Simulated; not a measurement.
# Pr2Ge3Mn6, r2SCAN: a self-consistent calculation at fixed positions

Program: an electronic-structure code (development build), plane waves with its own PAW datasets. The cell is a known structure type with other elements put in, then strained and with its atoms displaced. It was generated, and needn't be a real material.

## Input

Lengths are in Å, energies in eV and positions fractional. Keys for the starting density, mixing and convergence are left out.

```yaml
crystal:
  lattice:
    - [7.604027, -0.029688, -0.036377]
    - [-3.827724, 6.559071, 0.01014]
    - [-0.019478, -0.004976, 4.063954]
  atoms:
    - { symbol: Pr, position: [0.358312, 0.683824, 0.979256] }
    - { symbol: Pr, position: [0.682132, 0.35953, 0.992668] }
    - { symbol: Ge, position: [0.35571, 0.988947, 0.50266] }
    - { symbol: Ge, position: [0.601675, 0.607522, 0.496098] }
    - { symbol: Ge, position: [0.023616, 0.39852, 0.534258] }
    - { symbol: Mn, position: [0.702576, 0.988476, 0.48162] }
    - { symbol: Mn, position: [0.259563, 0.286926, 0.493164] }
    - { symbol: Mn, position: [0.992907, 0.703763, 0.517271] }
    - { symbol: Mn, position: [0.224807, 0.010819, 0.025849] }
    - { symbol: Mn, position: [0.789727, 0.812024, 0.006847] }
    - { symbol: Mn, position: [0.987063, 0.176114, 0.976142] }
kpoints:
  mp_grid: { grid: [3, 3, 5], shift: [0.0, 0.5, 0.0] }
magnetization:
  spin_polarized: false
scf:
  occupations: { method: fermi_dirac }
  lower_state_search: standard
hamiltonian:
  pseudopotentials: { kind: paw }
  xc: r2scan
basis:
  ecutwfc: 500
```

## Result

- Free energy: -50222.2305 eV per cell, -4565.6573 eV per atom (its zero depends on the PAW datasets)
- Energy extrapolated to zero smearing: -50221.7543 eV per cell
- Valence electrons: 158
- k-points at the start of the run: 23
- Spin: not polarised

Electrons near each atom are the smooth valence density's integral over a sphere (radii in Å: Pr 1.40, Ge 1.40, Mn 1.40). The spheres may overlap, only waves up to 11 Å⁻¹ are summed, and the values aren't ionic charges.

| Atom | Electrons |
|---|---|
| Pr 1 | 10.41 |
| Pr 2 | 10.37 |
| Ge 3 | 13.38 |
| Ge 4 | 13.27 |
| Ge 5 | 13.30 |
| Mn 6 | 14.33 |
| Mn 7 | 14.42 |
| Mn 8 | 14.34 |
| Mn 9 | 14.57 |
| Mn 10 | 14.55 |
| Mn 11 | 14.49 |

Long-wave Fourier components of the smooth valence density, as its integral over the cell times exp(-iG·r), in electrons:

| h k l | d, Å | Re | Im |
|---|---|---|---|
| 1 -1 0 | 6.597 | 14.7 | 3.64 |
| 1 0 0 | 6.552 | 11.6 | -2.05 |
| 0 1 0 | 6.544 | 13.2 | 3.09 |
| 0 0 1 | 4.064 | -17.8 | 2.45 |
| 2 -1 0 | 3.802 | -20.3 | 13.4 |
| 1 -2 0 | 3.797 | -15.0 | -7.46 |
| 1 1 0 | 3.771 | -20.6 | -17.9 |
| 1 -1 -1 | 3.471 | 12.6 | 2.37 |
| 1 0 -1 | 3.468 | 5.97 | 0.77 |
| 0 1 -1 | 3.456 | 12.9 | 3.61 |
| 1 -1 1 | 3.449 | 7.10 | -4.13 |
| 0 1 1 | 3.448 | 15.4 | -5.94 |
| 1 0 1 | 3.439 | 6.47 | 9.88 |
| 2 -2 0 | 3.299 | -14.9 | 10.7 |

This state isn't known to be the ground state.
